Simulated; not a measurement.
# Cd4P6Br2, PBE: a self-consistent calculation at fixed positions

Program: an electronic-structure code (development build), plane waves with its own PAW datasets. The cell is strained, with displaced atoms. It was generated, and needn't be a real material.

## Input

Lengths are in Å, energies in eV and positions fractional. Keys for the starting density, mixing and convergence are left out.

```yaml
crystal:
  lattice:
    - [3.774786, 4.326318, -0.109206]
    - [4.0149, -4.539721, 0.197288]
    - [1.218345, 0.214399, -7.211728]
  atoms:
    - { symbol: Cd, position: [0.154723, 0.853411, 0.998212] }
    - { symbol: Cd, position: [0.831737, 0.141207, 0.468796] }
    - { symbol: Cd, position: [0.661142, 0.345986, 0.911716] }
    - { symbol: Cd, position: [0.359781, 0.646016, 0.426] }
    - { symbol: P, position: [0.173581, 0.118729, 0.677713] }
    - { symbol: P, position: [0.099005, 0.172614, 0.193698] }
    - { symbol: P, position: [0.047738, 0.437399, 0.001889] }
    - { symbol: P, position: [0.473346, 0.05022, 0.478271] }
    - { symbol: P, position: [0.417954, 0.340177, 0.202033] }
    - { symbol: P, position: [0.354413, 0.408913, 0.707442] }
    - { symbol: Br, position: [0.636197, 0.877192, 0.927699] }
    - { symbol: Br, position: [0.880793, 0.63782, 0.443865] }
kpoints:
  mp_grid: { grid: [3, 3, 3], shift: [0.0, 0.5, 0.0] }
magnetization:
  spin_polarized: false
scf:
  occupations: { method: fermi_dirac }
  lower_state_search: "off"
hamiltonian:
  pseudopotentials: { kind: paw }
  xc: pbe
basis:
  ecutwfc: 420
```

## Result

- Free energy: -43117.5203 eV per cell, -3593.1267 eV per atom (its zero depends on the PAW datasets)
- Energy extrapolated to zero smearing: -43117.5185 eV per cell
- Valence electrons: 124
- k-points at the start of the run: 14
- Spin: not polarised

Electrons near each atom are the smooth valence density's integral over a sphere (radii in Å: Cd 1.40, P 1.39, Br 1.40). The spheres may overlap, only waves up to 11 Å⁻¹ are summed, and the values aren't ionic charges.

| Atom | Electrons |
|---|---|
| Cd 1 | 18.78 |
| Cd 2 | 19.23 |
| Cd 3 | 18.97 |
| Cd 4 | 18.88 |
| P 5 | 5.00 |
| P 6 | 5.22 |
| P 7 | 4.70 |
| P 8 | 5.12 |
| P 9 | 4.90 |
| P 10 | 4.91 |
| Br 11 | 6.10 |
| Br 12 | 6.10 |

Long-wave Fourier components of the smooth valence density, as its integral over the cell times exp(-iG·r), in electrons:

| h k l | d, Å | Re | Im |
|---|---|---|---|
| 0 0 1 | 7.212 | -0.91 | -2.10 |
| 0 1 0 | 5.995 | 0.89 | -5.96 |
| 1 0 0 | 5.622 | -2.47 | -1.99 |
| 1 0 1 | 4.822 | -5.65 | -7.93 |
| 0 1 1 | 4.796 | 9.00 | 1.01 |
| 0 1 -1 | 4.444 | -7.87 | 1.75 |
| 1 -1 0 | 4.420 | -14.6 | 1.08 |
| 1 0 -1 | 4.127 | 11.8 | -0.10 |
| 1 -1 1 | 3.889 | 12.3 | -43.7 |
| 1 1 0 | 3.842 | 47.2 | 1.67 |
| 1 -1 -1 | 3.659 | -14.8 | -42.8 |
| 1 1 1 | 3.638 | 0.64 | -5.53 |
| 0 0 2 | 3.606 | 46.9 | 31.3 |
| 1 0 2 | 3.282 | -6.61 | -6.87 |

This state isn't known to be the ground state.
